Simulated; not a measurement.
# LiBO4SiF, PBE: a self-consistent calculation at fixed positions

Program: an electronic-structure code (development build), plane waves with its own PAW datasets. The cell is a crystal's, with a point defect. It was generated, and needn't be a real material.

## Input

Lengths are in Å, energies in eV and positions fractional. Keys for the starting density, mixing and convergence are left out.

```yaml
crystal:
  lattice:
    - [0.026976, 4.453546, 0.11303]
    - [4.462991, 0.026976, -0.011452]
    - [2.253846, 2.152783, -3.383999]
  atoms:
    - { symbol: Li, position: [0.495406, 0.511274, 0.010162] }
    - { symbol: B, position: [0.739076, 0.263211, 0.497067] }
    - { symbol: O, position: [0.279333, 0.405433, 0.735229] }
    - { symbol: O, position: [0.582274, 0.018709, 0.251657] }
    - { symbol: O, position: [0.965798, 0.872247, 0.726544] }
    - { symbol: O, position: [0.125652, 0.724581, 0.242661] }
    - { symbol: Si, position: [0.987442, 0.008012, 0.011799] }
    - { symbol: F, position: [0.994184, 0.542739, 0.029223] }
kpoints:
  mp_grid: { grid: [5, 5, 5], shift: [0.5, 0.5, 0.5] }
magnetization:
  spin_polarized: false
scf:
  occupations: { method: gaussian, width: 0.1646 }
  lower_state_search: "off"
hamiltonian:
  pseudopotentials: { kind: paw }
  xc: pbe
basis:
  ecutwfc: 420
```

## Result

- Free energy: -4063.2188 eV per cell, -507.9023 eV per atom (its zero depends on the PAW datasets)
- Energy extrapolated to zero smearing: -4063.1871 eV per cell
- Valence electrons: 41
- k-points at the start of the run: 63
- Spin: not polarised

Electrons near each atom are the smooth valence density's integral over a sphere (radii in Å: Li 1.40, B 1.15, O 0.95, Si 1.40, F 0.96). The spheres may overlap, only waves up to 11 Å⁻¹ are summed, and the values aren't ionic charges.

| Atom | Electrons |
|---|---|
| Li 1 | 3.28 |
| B 2 | 2.38 |
| O 3 | 5.69 |
| O 4 | 5.70 |
| O 5 | 5.74 |
| O 6 | 5.84 |
| Si 7 | 7.33 |
| F 8 | 6.95 |

Long-wave Fourier components of the smooth valence density, as its integral over the cell times exp(-iG·r), in electrons:

| h k l | d, Å | Re | Im |
|---|---|---|---|
| 1 0 0 | 3.823 | 8.25 | -3.12 |
| 0 1 1 | 3.751 | -2.11 | -0.85 |
| 0 1 0 | 3.732 | -2.62 | 5.14 |
| 1 0 1 | 3.649 | 7.48 | 2.48 |
| 0 0 1 | 3.431 | 6.45 | -1.52 |
| 1 1 1 | 3.170 | -4.66 | 2.63 |
| 1 -1 0 | 3.131 | -4.37 | -1.56 |
| 1 1 0 | 2.367 | -2.06 | 12.7 |
| 1 -1 -1 | 2.360 | -0.77 | -13.8 |
| 1 1 2 | 2.292 | 0.99 | -9.45 |
| 1 -1 1 | 2.269 | -3.95 | 11.2 |
| 0 2 1 | 2.231 | -3.14 | -2.96 |
| 2 0 1 | 2.224 | -2.64 | -2.77 |
| 1 0 -1 | 2.078 | 0.62 | -2.44 |

This state isn't known to be the ground state.
